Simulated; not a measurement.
# Fe4Na4O8, r2SCAN: a self-consistent calculation at fixed positions

Program: an electronic-structure code (development build), plane waves with its own PAW datasets. The cell matches entry 1008927 of the Crystallography Open Database, at 1.049 times its volume per atom.

## Input

Lengths are in Å, energies in eV and positions fractional. Keys for the starting density, mixing and convergence are left out.

```yaml
crystal:
  lattice:
    - [5.76365797, 0.0, 0.0]
    - [0.0, 7.25131581, 0.0]
    - [0.0, 0.0, 5.46389085]
  atoms:
    - { symbol: Fe, position: [0.062, 0.13, 0.0] }
    - { symbol: Fe, position: [0.938, 0.87, 0.5] }
    - { symbol: Fe, position: [0.438, 0.63, 0.5] }
    - { symbol: Fe, position: [0.562, 0.37, 0.0] }
    - { symbol: Na, position: [0.416, 0.151, 0.489] }
    - { symbol: Na, position: [0.584, 0.849, 0.989] }
    - { symbol: Na, position: [0.084, 0.651, 0.989] }
    - { symbol: Na, position: [0.916, 0.349, 0.489] }
    - { symbol: O, position: [0.043, 0.084, 0.339] }
    - { symbol: O, position: [0.957, 0.916, 0.839] }
    - { symbol: O, position: [0.457, 0.584, 0.839] }
    - { symbol: O, position: [0.543, 0.416, 0.339] }
    - { symbol: O, position: [0.38, 0.153, 0.927] }
    - { symbol: O, position: [0.62, 0.847, 0.427] }
    - { symbol: O, position: [0.12, 0.653, 0.427] }
    - { symbol: O, position: [0.88, 0.347, 0.927] }
kpoints:
  mp_grid: { grid: [3, 3, 4], shift: [0.0, 0.5, 0.0] }
magnetization:
  spin_polarized: false
scf:
  occupations: { method: cold, width: 0.0108 }
  lower_state_search: "off"
hamiltonian:
  pseudopotentials: { kind: paw }
  xc: r2scan
basis:
  ecutwfc: 500
```

## Result

- Free energy: -28443.7393 eV per cell, -1777.7337 eV per atom (its zero depends on the PAW datasets)
- Energy extrapolated to zero smearing: -28443.7392 eV per cell
- Valence electrons: 148
- k-points at the start of the run: 12
- Spin: not polarised

Electrons near each atom are the smooth valence density's integral over a sphere (radii in Å: Fe 1.40, Na 1.40, O 0.95). The spheres may overlap, only waves up to 11 Å⁻¹ are summed, and the values aren't ionic charges.

| Atom | Electrons |
|---|---|
| Fe 1 | 16.28 |
| Fe 2 | 16.28 |
| Fe 3 | 16.28 |
| Fe 4 | 16.28 |
| Na 5 | 8.37 |
| Na 6 | 8.37 |
| Na 7 | 8.37 |
| Na 8 | 8.37 |
| O 9 | 5.67 |
| O 10 | 5.67 |
| O 11 | 5.67 |
| O 12 | 5.67 |
| O 13 | 5.62 |
| O 14 | 5.62 |
| O 15 | 5.62 |
| O 16 | 5.62 |

Long-wave Fourier components of the smooth valence density, as its integral over the cell times exp(-iG·r), in electrons:

| h k l | d, Å | Re | Im |
|---|---|---|---|
| 1 1 0 | 4.512 | 27.5 | 0.00 |
| 1 -1 0 | 4.512 | 27.5 | 0.00 |
| 0 1 1 | 4.364 | -3.13 | -24.2 |
| 0 1 -1 | 4.364 | 3.13 | -24.2 |
| 0 2 0 | 3.626 | -9.23 | 0.00 |
| 1 1 1 | 3.479 | -1.05 | -8.84 |
| 1 1 -1 | 3.479 | 1.05 | -8.84 |
| 1 -1 1 | 3.479 | -1.05 | -8.84 |
| 1 -1 -1 | 3.479 | 1.05 | -8.84 |
| 1 2 0 | 3.069 | -46.3 | 0.00 |
| 1 -2 0 | 3.069 | 46.3 | 0.00 |
| 2 0 0 | 2.882 | 60.6 | 0.00 |
| 0 0 2 | 2.732 | 71.0 | 32.3 |
| 2 1 0 | 2.678 | 5.78 | 0.00 |

This state isn't known to be the ground state.
